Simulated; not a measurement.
# Zr2Zn4, PBE: a self-consistent calculation at fixed positions

Program: an electronic-structure code (development build), plane waves with its own PAW datasets. The cell is a known structure type with other elements put in, then strained and with its atoms displaced. It was generated, and needn't be a real material.

## Input

Lengths are in Å, energies in eV and positions fractional. Keys for the starting density, mixing and convergence are left out.

```yaml
crystal:
  lattice:
    - [-0.15453, 3.550618, 3.520745]
    - [3.601692, -0.248237, 3.614452]
    - [3.513362, 3.555995, -0.159907]
  atoms:
    - { symbol: Zr, position: [0.987926, 0.026836, 0.989488] }
    - { symbol: Zr, position: [0.21324, 0.279447, 0.246617] }
    - { symbol: Zn, position: [0.595936, 0.65882, 0.631295] }
    - { symbol: Zn, position: [0.114923, 0.681612, 0.547107] }
    - { symbol: Zn, position: [0.546004, 0.639259, 0.126551] }
    - { symbol: Zn, position: [0.641237, 0.109676, 0.587312] }
kpoints:
  mp_grid: { grid: [4, 4, 4], shift: [0.0, 0.0, 0.0] }
magnetization:
  spin_polarized: false
scf:
  occupations: { method: gaussian, width: 0.0201 }
  lower_state_search: "off"
hamiltonian:
  pseudopotentials: { kind: paw }
  xc: pbe
basis:
  ecutwfc: 420
```

## Result

- Free energy: -21644.1837 eV per cell, -3607.3640 eV per atom (its zero depends on the PAW datasets)
- Energy extrapolated to zero smearing: -21644.1827 eV per cell
- Valence electrons: 72
- k-points at the start of the run: 36
- Spin: not polarised

Electrons near each atom are the smooth valence density's integral over a sphere (radii in Å: Zr 1.40, Zn 1.40). The spheres may overlap, only waves up to 11 Å⁻¹ are summed, and the values aren't ionic charges.

| Atom | Electrons |
|---|---|
| Zr 1 | 10.09 |
| Zr 2 | 10.07 |
| Zn 3 | 11.62 |
| Zn 4 | 11.74 |
| Zn 5 | 11.72 |
| Zn 6 | 11.63 |

Long-wave Fourier components of the smooth valence density, as the integral over the cell of the density times exp(-iG·r), in electrons:

| h k l | d, Å | Re | Im |
|---|---|---|---|
| 0 1 0 | 4.380 | -1.56 | 9.17 |
| 0 0 1 | 4.243 | -9.34 | 0.57 |
| 1 0 0 | 4.235 | -6.40 | 2.18 |
| 1 1 1 | 4.002 | 0.54 | -11.3 |
| 1 0 1 | 3.664 | -6.56 | -3.11 |
| 1 1 0 | 3.640 | 6.17 | -0.60 |
| 0 1 1 | 3.628 | -3.15 | 0.30 |
| 0 1 -1 | 2.678 | 7.21 | -7.72 |
| 1 -1 0 | 2.670 | 8.41 | 9.01 |
| 1 0 -1 | 2.598 | 10.6 | -0.35 |
| 1 2 1 | 2.542 | 9.51 | -0.69 |
| 2 1 1 | 2.497 | 6.36 | 5.59 |
| 1 1 2 | 2.496 | 7.20 | 6.69 |
| 1 -1 1 | 2.290 | 18.2 | -4.90 |

This state isn't known to be the ground state.
